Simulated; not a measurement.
# Ag2As4Ce2, PBE: a self-consistent calculation at fixed positions

Program: an electronic-structure code (development build), plane waves with its own PAW datasets. The cell is strained, with displaced atoms. It was generated, and needn't be a real material.

## Input

Lengths are in Å, energies in eV and positions fractional. Keys for the starting density, mixing and convergence are left out.

```yaml
crystal:
  lattice:
    - [4.076074, 0.072242, 0.015983]
    - [0.072242, 4.115033, -0.097035]
    - [0.041258, -0.250486, 11.160243]
  atoms:
    - { symbol: Ag, position: [0.76749, 0.321553, 0.997064] }
    - { symbol: Ag, position: [0.20865, 0.707567, 0.004751] }
    - { symbol: As, position: [0.199701, 0.290154, 0.183591] }
    - { symbol: As, position: [0.768253, 0.691902, 0.825355] }
    - { symbol: Ce, position: [0.324611, 0.331481, 0.733327] }
    - { symbol: Ce, position: [0.698842, 0.796148, 0.285887] }
    - { symbol: As, position: [0.734587, 0.27927, 0.482726] }
    - { symbol: As, position: [0.210596, 0.780317, 0.503308] }
kpoints:
  mp_grid: { grid: [5, 5, 2], shift: [0.5, 0.0, 0.0] }
magnetization:
  spin_polarized: false
scf:
  occupations: { method: fermi_dirac }
  lower_state_search: "off"
hamiltonian:
  pseudopotentials: { kind: paw }
  xc: pbe
basis:
  ecutwfc: 420
```

## Result

- Free energy: -47761.1484 eV per cell, -5970.1435 eV per atom (its zero depends on the PAW datasets)
- Energy extrapolated to zero smearing: -47760.9223 eV per cell
- Valence electrons: 122
- k-points at the start of the run: 26
- Spin: not polarised

Electrons near each atom are the smooth valence density's integral over a sphere (radii in Å: Ag 1.40, As 1.40, Ce 1.40). The spheres may overlap, only waves up to 11 Å⁻¹ are summed, and the values aren't ionic charges.

| Atom | Electrons |
|---|---|
| Ag 1 | 18.20 |
| Ag 2 | 18.17 |
| As 3 | 14.05 |
| As 4 | 14.30 |
| Ce 5 | 9.39 |
| Ce 6 | 9.32 |
| As 7 | 13.93 |
| As 8 | 13.88 |

Long-wave Fourier components of the smooth valence density, as its integral over the cell times exp(-iG·r), in electrons:

| h k l | d, Å | Re | Im |
|---|---|---|---|
| 0 0 1 | 11.151 | 16.7 | -1.63 |
| 0 0 2 | 5.575 | 26.3 | 4.86 |
| 0 1 0 | 4.110 | -19.2 | 1.16 |
| 1 0 0 | 4.074 | 7.05 | 1.66 |
| 0 1 -1 | 3.915 | -4.46 | 6.34 |
| 1 0 1 | 3.838 | -1.48 | -2.79 |
| 1 0 -1 | 3.816 | 14.4 | 3.09 |
| 0 1 1 | 3.800 | -22.6 | -5.24 |
| 0 0 3 | 3.717 | -9.68 | -2.61 |
| 0 1 -2 | 3.384 | 11.3 | 2.60 |
| 1 0 2 | 3.303 | -15.9 | -1.09 |
| 1 0 -2 | 3.276 | 30.5 | 3.31 |
| 0 1 2 | 3.237 | -18.8 | 1.64 |
| 1 1 0 | 2.946 | 14.8 | -0.22 |

This state isn't known to be the ground state.
